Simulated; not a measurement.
# Pr4Ag4, PBEsol: a self-consistent calculation at fixed positions

Program: an electronic-structure code (development build), plane waves with its own PAW datasets. The cell is strained, with displaced atoms. It was generated, and needn't be a real material.

## Input

Lengths are in Å, energies in eV and positions fractional. Keys for the starting density, mixing and convergence are left out.

```yaml
crystal:
  lattice:
    - [3.789105, -0.002974, -3.790006]
    - [-0.208235, 7.858333, -0.202287]
    - [3.927353, -0.205261, 3.928254]
  atoms:
    - { symbol: Pr, position: [0.002158, 0.256648, 0.507208] }
    - { symbol: Pr, position: [0.000697, 0.748077, 0.502496] }
    - { symbol: Pr, position: [0.508932, 0.253918, 0.996949] }
    - { symbol: Pr, position: [0.516699, 0.75144, 0.003872] }
    - { symbol: Ag, position: [0.006421, 0.994487, 0.993699] }
    - { symbol: Ag, position: [0.009792, 0.500949, 0.017156] }
    - { symbol: Ag, position: [0.50332, 0.993553, 0.503044] }
    - { symbol: Ag, position: [0.497915, 0.49622, 0.506281] }
kpoints:
  mp_grid: { grid: [4, 3, 3], shift: [0.5, 0.0, 0.5] }
magnetization:
  spin_polarized: false
scf:
  occupations: { method: gaussian, width: 0.1878 }
  lower_state_search: "off"
hamiltonian:
  pseudopotentials: { kind: paw }
  xc: pbesol
basis:
  ecutwfc: 420
```

## Result

- Free energy: -57452.3243 eV per cell, -7181.5405 eV per atom (its zero depends on the PAW datasets)
- Energy extrapolated to zero smearing: -57451.6413 eV per cell
- Valence electrons: 128
- k-points at the start of the run: 18
- Spin: not polarised

Electrons near each atom are the smooth valence density's integral over a sphere (radii in Å: Pr 1.40, Ag 1.40). The spheres may overlap, only waves up to 11 Å⁻¹ are summed, and the values aren't ionic charges.

| Atom | Electrons |
|---|---|
| Pr 1 | 10.32 |
| Pr 2 | 10.33 |
| Pr 3 | 10.32 |
| Pr 4 | 10.32 |
| Ag 5 | 18.01 |
| Ag 6 | 18.02 |
| Ag 7 | 18.01 |
| Ag 8 | 18.02 |

Long-wave Fourier components of the smooth valence density, as its integral over the cell times exp(-iG·r), in electrons:

| h k l | d, Å | Re | Im |
|---|---|---|---|
| 0 1 0 | 7.842 | -0.80 | 1.04 |
| 0 0 1 | 5.543 | -0.09 | 0.39 |
| 1 0 0 | 5.359 | 0.03 | -0.18 |
| 0 1 -1 | 4.693 | -0.23 | -1.63 |
| 1 -1 0 | 4.427 | 0.18 | 0.45 |
| 1 1 0 | 4.423 | -0.79 | 1.28 |
| 0 1 1 | 4.377 | 0.99 | 2.31 |
| 0 2 0 | 3.921 | 29.0 | 3.73 |
| 1 0 -1 | 3.854 | 29.0 | 1.10 |
| 1 0 1 | 3.852 | 28.9 | -1.64 |
| 1 -1 1 | 3.531 | 0.99 | 1.32 |
| 1 1 -1 | 3.530 | 0.34 | -1.74 |
| 1 -1 -1 | 3.391 | 0.55 | -3.26 |
| 1 1 1 | 3.389 | 0.32 | 2.92 |

This state isn't known to be the ground state.
